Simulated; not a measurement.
# IrZn2Na3O6, PBEsol with spin-orbit coupling: a self-consistent calculation at fixed positions

Program: an electronic-structure code (development build), plane waves with its own PAW datasets. The cell is a known structure type with other elements put in, at an estimated volume. It was generated, and needn't be a real material.

## Input

Lengths are in Å, energies in eV and positions fractional. Keys for the starting density, mixing and convergence are left out.

```yaml
crystal:
  lattice:
    - [2.70453, 4.672155, 0.0]
    - [2.70453, -4.672155, 0.0]
    - [1.854047, 0.0, -5.107812]
  atoms:
    - { symbol: Ir, position: [0.0, 0.0, 0.0] }
    - { symbol: Zn, position: [0.66744, 0.33256, 0.0] }
    - { symbol: Zn, position: [0.33256, 0.66744, 0.0] }
    - { symbol: Na, position: [0.5, 0.5, 0.5] }
    - { symbol: Na, position: [0.8322, 0.1678, 0.5] }
    - { symbol: Na, position: [0.1678, 0.8322, 0.5] }
    - { symbol: O, position: [0.6362, 0.9292, 0.2153] }
    - { symbol: O, position: [0.0708, 0.3638, 0.7847] }
    - { symbol: O, position: [0.3638, 0.0708, 0.7847] }
    - { symbol: O, position: [0.9292, 0.6362, 0.2153] }
    - { symbol: O, position: [0.7788, 0.7788, 0.7946] }
    - { symbol: O, position: [0.2212, 0.2212, 0.2054] }
kpoints:
  mp_grid: { grid: [4, 4, 4], shift: [0.5, 0.5, 0.0] }
magnetization:
  noncollinear: true
  spin_orbit: true
scf:
  occupations: { method: fermi_dirac }
hamiltonian:
  pseudopotentials: { kind: paw_fr }
  xc: pbesol
basis:
  ecutwfc: 420
```

## Result

- Free energy: -26185.4399 eV per cell, -2182.1200 eV per atom (its zero depends on the PAW datasets)
- Energy extrapolated to zero smearing: -26185.3778 eV per cell
- Valence electrons: 104
- k-points at the start of the run: 22
- Spin: spinor wavefunctions, with every site's spin moment under 0.01 μB

Electrons near each atom are the smooth valence density's integral over a sphere (radii in Å: Ir 1.40, Zn 1.40, Na 1.40, O 0.95). The spheres may overlap, only waves up to 11 Å⁻¹ are summed, and the values aren't ionic charges.

| Atom | Electrons |
|---|---|
| Ir 1 | 17.25 |
| Zn 2 | 11.34 |
| Zn 3 | 11.34 |
| Na 4 | 8.70 |
| Na 5 | 8.68 |
| Na 6 | 8.68 |
| O 7 | 5.70 |
| O 8 | 5.70 |
| O 9 | 5.70 |
| O 10 | 5.70 |
| O 11 | 5.72 |
| O 12 | 5.72 |

Long-wave Fourier components of the smooth valence density, as its integral over the cell times exp(-iG·r), in electrons:

| h k l | d, Å | Re | Im |
|---|---|---|---|
| 0 0 1 | 5.108 | 18.4 | 0.00 |
| 1 -1 0 | 4.672 | 7.75 | 0.00 |
| 0 1 0 | 4.466 | 7.47 | 0.00 |
| 1 0 0 | 4.466 | 7.47 | 0.00 |
| 0 1 1 | 4.010 | 5.96 | 0.00 |
| 1 0 1 | 4.010 | 5.96 | 0.00 |
| 1 -1 1 | 3.447 | 3.45 | 0.00 |
| 1 -1 -1 | 3.447 | 3.45 | 0.00 |
| 0 1 -1 | 2.952 | 0.32 | 0.00 |
| 1 0 -1 | 2.952 | 0.32 | 0.00 |
| 1 1 1 | 2.668 | 3.55 | 0.00 |
| 1 -2 0 | 2.656 | 3.66 | 0.00 |
| 2 -1 0 | 2.656 | 3.66 | 0.00 |
| 0 1 2 | 2.574 | -2.70 | 0.00 |

This state isn't known to be the ground state.
